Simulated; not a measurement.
# O3Sn4, a composed functional: a self-consistent calculation at fixed positions

Program: an electronic-structure code (development build), plane waves with its own PAW datasets. The cell is a crystal's, with a point defect. It was generated, and needn't be a real material.

## Input

Lengths are in Å, energies in eV and positions fractional. Keys for the starting density, mixing and convergence are left out.

```yaml
crystal:
  lattice:
    - [3.775943, -0.039597, -4.770199]
    - [-0.007908, 3.725143, 0.024978]
    - [3.773803, 0.023782, 4.768513]
  atoms:
    - { symbol: O, position: [0.020158, 0.960095, 0.002799] }
    - { symbol: O, position: [0.48249, 0.993084, 0.469433] }
    - { symbol: O, position: [0.750705, 0.517712, 0.768074] }
    - { symbol: Sn, position: [0.127708, 0.98281, 0.36681] }
    - { symbol: Sn, position: [0.633009, 0.028179, 0.862763] }
    - { symbol: Sn, position: [0.094226, 0.505806, 0.87875] }
    - { symbol: Sn, position: [0.612171, 0.458809, 0.374918] }
kpoints:
  mp_grid: { grid: [2, 3, 2], shift: [0, 0, 0] }
magnetization:
  spin_polarized: false
scf:
  occupations: { method: fermi_dirac }
hamiltonian:
  pseudopotentials: { kind: paw }
  xc: { preset: r2scan0, exx: 0.355 }
total_charge: 1
basis:
  ecutwfc: 500
```

## Result

The hybrid ran on the mesh above. Its free energy and density were then corrected to a 3×5×3 mesh, by adding the change that an r2SCAN run showed between the two meshes.

- Free energy: -25865.2781 eV per cell, -3695.0397 eV per atom (its zero depends on the PAW datasets)
- Valence electrons: 73
- k-points at the start of the run: 8
- Spin: not polarised

Electrons near each atom are the smooth valence density's integral over a sphere (radii in Å: O 0.95, Sn 1.40). The spheres may overlap, only waves up to 11 Å⁻¹ are summed, and the values aren't ionic charges.

| Atom | Electrons |
|---|---|
| O 1 | 5.81 |
| O 2 | 5.77 |
| O 3 | 5.82 |
| Sn 4 | 12.10 |
| Sn 5 | 12.14 |
| Sn 6 | 12.36 |
| Sn 7 | 12.09 |

Long-wave Fourier components of the smooth valence density, as its integral over the cell times exp(-iG·r), in electrons:

| h k l | d, Å | Re | Im |
|---|---|---|---|
| 1 0 0 | 5.921 | 1.09 | 5.51 |
| 0 0 1 | 5.918 | 0.79 | 4.37 |
| 1 0 -1 | 4.769 | 20.9 | -0.21 |
| 1 0 1 | 3.775 | 4.55 | 3.13 |
| 0 1 0 | 3.725 | 4.92 | -0.68 |
| 1 -1 0 | 3.169 | -3.67 | -10.6 |
| 0 1 1 | 3.160 | -1.44 | -4.37 |
| 0 1 -1 | 3.145 | -0.70 | 6.66 |
| 1 1 0 | 3.136 | 2.11 | -1.63 |
| 2 0 0 | 2.960 | 7.51 | -31.6 |
| 0 0 2 | 2.959 | 2.68 | 34.6 |
| 1 -1 -1 | 2.955 | 4.71 | 28.3 |
| 2 0 -1 | 2.931 | 0.70 | 3.02 |
| 1 0 -2 | 2.930 | 2.49 | -4.98 |

This state isn't known to be the ground state.
